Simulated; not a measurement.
# Bi2OsBrO4, LDA with spin-orbit coupling: a self-consistent calculation at fixed positions

Program: an electronic-structure code (development build), plane waves with its own PAW datasets. The cell is a known structure type with other elements put in, at an estimated volume. It was generated, and needn't be a real material.

## Input

Lengths are in Å, energies in eV and positions fractional. Keys for the starting density, mixing and convergence are left out.

```yaml
crystal:
  lattice:
    - [3.760309, 0.0, 0.0]
    - [0.0, 3.760309, 0.0]
    - [0.0, 0.0, 8.815598]
  atoms:
    - { symbol: Bi, position: [0.5, 0.5, 0.7234] }
    - { symbol: Bi, position: [0.5, 0.5, 0.2766] }
    - { symbol: Os, position: [0.0, 0.0, 0.0] }
    - { symbol: Br, position: [0.0, 0.0, 0.5] }
    - { symbol: O, position: [0.5, 0.0, 0.84] }
    - { symbol: O, position: [0.0, 0.5, 0.84] }
    - { symbol: O, position: [0.5, 0.0, 0.16] }
    - { symbol: O, position: [0.0, 0.5, 0.16] }
kpoints:
  mp_grid: { grid: [5, 5, 2], shift: [0.0, 0.0, 0.0] }
magnetization:
  noncollinear: true
  spin_orbit: true
scf:
  occupations: { method: cold, width: 0.0404 }
hamiltonian:
  pseudopotentials: { kind: paw_fr }
  xc: lda
basis:
  ecutwfc: 420
```

## Result

- Free energy: -40307.5260 eV per cell, -5038.4407 eV per atom (its zero depends on the PAW datasets)
- Energy extrapolated to zero smearing: -40307.5245 eV per cell
- Valence electrons: 77
- k-points at the start of the run: 12
- Spin: spinor wavefunctions, with every site's spin moment under 0.01 μB

Electrons near each atom are the smooth valence density's integral over a sphere (radii in Å: Bi 1.40, Os 1.40, Br 1.40, O 0.95). The spheres may overlap, only waves up to 11 Å⁻¹ are summed, and the values aren't ionic charges.

| Atom | Electrons |
|---|---|
| Bi 1 | 13.02 |
| Bi 2 | 13.02 |
| Os 3 | 14.28 |
| Br 4 | 6.09 |
| O 5 | 5.64 |
| O 6 | 5.64 |
| O 7 | 5.64 |
| O 8 | 5.64 |

Long-wave Fourier components of the smooth valence density, as its integral over the cell times exp(-iG·r), in electrons:

| h k l | d, Å | Re | Im |
|---|---|---|---|
| 0 0 1 | 8.816 | 16.3 | 0.00 |
| 0 0 2 | 4.408 | -12.4 | 0.00 |
| 0 1 0 | 3.760 | -4.36 | 0.00 |
| 1 0 0 | 3.760 | -4.36 | 0.00 |
| 0 1 1 | 3.459 | 9.68 | 0.00 |
| 0 1 -1 | 3.459 | 9.68 | 0.00 |
| 1 0 1 | 3.459 | 9.68 | 0.00 |
| 1 0 -1 | 3.459 | 9.68 | 0.00 |
| 0 0 3 | 2.938 | -3.75 | 0.00 |
| 0 1 2 | 2.861 | 25.2 | 0.00 |
| 0 1 -2 | 2.861 | 25.2 | 0.00 |
| 1 0 2 | 2.861 | 25.2 | 0.00 |
| 1 0 -2 | 2.861 | 25.2 | 0.00 |
| 1 1 0 | 2.659 | 7.58 | 0.00 |

This state isn't known to be the ground state.
